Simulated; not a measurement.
# Sb3Si2Cu, PBE with spin-orbit coupling: a self-consistent calculation at fixed positions

Program: an electronic-structure code (development build), plane waves with its own PAW datasets. The cell is a known structure type with other elements put in, at an estimated volume. It was generated, and needn't be a real material.

## Input

Lengths are in Å, energies in eV and positions fractional. Keys for the starting density, mixing and convergence are left out.

```yaml
crystal:
  lattice:
    - [3.937983, 0.0, 0.0]
    - [0.0, 3.937983, 0.0]
    - [0.0, 0.0, 8.675747]
  atoms:
    - { symbol: Sb, position: [0.0, 0.5, 0.3835] }
    - { symbol: Sb, position: [0.5, 0.0, 0.6165] }
    - { symbol: Si, position: [0.0, 0.5, 0.7315] }
    - { symbol: Si, position: [0.5, 0.0, 0.2685] }
    - { symbol: Sb, position: [0.5, 0.5, 0.0] }
    - { symbol: Cu, position: [0.0, 0.0, 0.0], spin: 1, spin_axis: [0.0, 0.0, 1.0] }
kpoints:
  mp_grid: { grid: [5, 5, 2], shift: [0.0, 0.0, 0.5] }
magnetization:
  noncollinear: true
  spin_orbit: true
scf:
  occupations: { method: gaussian, width: 0.0218 }
hamiltonian:
  pseudopotentials: { kind: paw_fr }
  xc: pbe
basis:
  ecutwfc: 420
```

## Result

- Free energy: -27355.2446 eV per cell, -4559.2074 eV per atom (its zero depends on the PAW datasets)
- Energy extrapolated to zero smearing: -27355.2441 eV per cell
- Valence electrons: 72
- k-points at the start of the run: 9
- Spin: spinor wavefunctions, with every site's spin moment under 0.01 μB

Electrons near each atom are the smooth valence density's integral over a sphere (radii in Å: Sb 1.40, Si 1.40, Cu 1.40). The spheres may overlap, only waves up to 11 Å⁻¹ are summed, and the values aren't ionic charges.

| Atom | Electrons |
|---|---|
| Sb 1 | 12.96 |
| Sb 2 | 12.96 |
| Si 3 | 2.97 |
| Si 4 | 2.97 |
| Sb 5 | 13.00 |
| Cu 6 | 18.33 |

Long-wave Fourier components of the smooth valence density, as its integral over the cell times exp(-iG·r), in electrons:

| h k l | d, Å | Re | Im |
|---|---|---|---|
| 0 0 1 | 8.676 | 10.8 | 0.00 |
| 0 0 2 | 4.338 | 26.1 | 0.00 |
| 0 1 0 | 3.938 | 5.43 | 0.00 |
| 1 0 0 | 3.938 | 5.43 | 0.00 |
| 0 1 1 | 3.586 | 5.53 | 10.4 |
| 0 1 -1 | 3.586 | 5.53 | -10.4 |
| 1 0 1 | 3.586 | 5.53 | -10.4 |
| 1 0 -1 | 3.586 | 5.53 | 10.4 |
| 0 1 2 | 2.916 | 5.72 | -16.7 |
| 0 1 -2 | 2.916 | 5.72 | 16.7 |
| 1 0 2 | 2.916 | 5.72 | 16.7 |
| 1 0 -2 | 2.916 | 5.72 | -16.7 |
| 0 0 3 | 2.892 | 33.6 | 0.00 |
| 1 1 0 | 2.785 | 4.21 | 0.00 |

This state isn't known to be the ground state.
